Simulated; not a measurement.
# IAs4O6K, a composed functional: a self-consistent calculation at fixed positions

Program: an electronic-structure code (development build), plane waves with its own PAW datasets. The cell matches entry 1528505 of the Crystallography Open Database, at 0.996 times its volume per atom.

## Input

Lengths are in Å, energies in eV and positions fractional. Keys for the starting density, mixing and convergence are left out.

```yaml
crystal:
  lattice:
    - [5.26231474, 0.0, 0.0]
    - [-2.63115737, 4.55729438, 0.0]
    - [0.0, 0.0, 9.14364632]
  atoms:
    - { symbol: I, position: [0.0, 0.0, 0.0] }
    - { symbol: As, position: [0.3333, 0.6667, 0.215] }
    - { symbol: As, position: [0.6666, 0.3333, 0.215] }
    - { symbol: As, position: [0.3333, 0.6667, 0.785] }
    - { symbol: As, position: [0.6667, 0.3334, 0.785] }
    - { symbol: O, position: [0.5, 0.0, 0.323] }
    - { symbol: O, position: [0.5, 0.5, 0.323] }
    - { symbol: O, position: [0.0, 0.5, 0.323] }
    - { symbol: O, position: [0.0, 0.5, 0.677] }
    - { symbol: O, position: [0.5, 0.5, 0.677] }
    - { symbol: O, position: [0.5, 0.0, 0.677] }
    - { symbol: K, position: [0.0, 0.0, 0.5] }
kpoints:
  mp_grid: { grid: [4, 4, 2], shift: [0.0, 0.0, 0.5] }
magnetization:
  spin_polarized: false
scf:
  occupations: { method: fermi_dirac }
  lower_state_search: "off"
hamiltonian:
  pseudopotentials: { kind: paw }
  xc: { exchange: pbe, correlation: pbe }
basis:
  ecutwfc: 420
```

## Result

- Free energy: -31880.2216 eV per cell, -2656.6851 eV per atom (its zero depends on the PAW datasets)
- Energy extrapolated to zero smearing: -31880.2216 eV per cell
- Valence electrons: 122
- k-points at the start of the run: 10
- Spin: not polarised

Electrons near each atom are the smooth valence density's integral over a sphere (radii in Å: I 1.40, As 1.40, O 0.95, K 1.40). The spheres may overlap, only waves up to 11 Å⁻¹ are summed, and the values aren't ionic charges.

| Atom | Electrons |
|---|---|
| I 1 | 15.12 |
| As 2 | 15.01 |
| As 3 | 15.01 |
| As 4 | 15.01 |
| As 5 | 15.01 |
| O 6 | 5.77 |
| O 7 | 5.77 |
| O 8 | 5.77 |
| O 9 | 5.77 |
| O 10 | 5.77 |
| O 11 | 5.77 |
| K 12 | 7.79 |

Long-wave Fourier components of the smooth valence density, as the integral over the cell of the density times exp(-iG·r), in electrons:

| h k l | d, Å | Re | Im |
|---|---|---|---|
| 0 0 1 | 9.144 | 4.54 | 0.00 |
| 0 0 2 | 4.572 | -42.8 | 0.00 |
| 1 -1 0 | 4.557 | -14.9 | -0.01 |
| 0 1 0 | 4.557 | -14.9 | 0.00 |
| 1 0 0 | 4.557 | -14.9 | 0.00 |
| 1 -1 1 | 4.079 | 5.66 | 0.00 |
| 1 -1 -1 | 4.079 | 5.66 | 0.00 |
| 0 1 1 | 4.079 | 5.66 | -0.01 |
| 0 1 -1 | 4.079 | 5.67 | 0.01 |
| 1 0 1 | 4.079 | 5.66 | 0.01 |
| 1 0 -1 | 4.079 | 5.67 | -0.01 |
| 1 -1 2 | 3.228 | 40.3 | 0.01 |
| 1 -1 -2 | 3.228 | 40.3 | 0.01 |
| 0 1 2 | 3.228 | 40.3 | -0.01 |

This state isn't known to be the ground state.
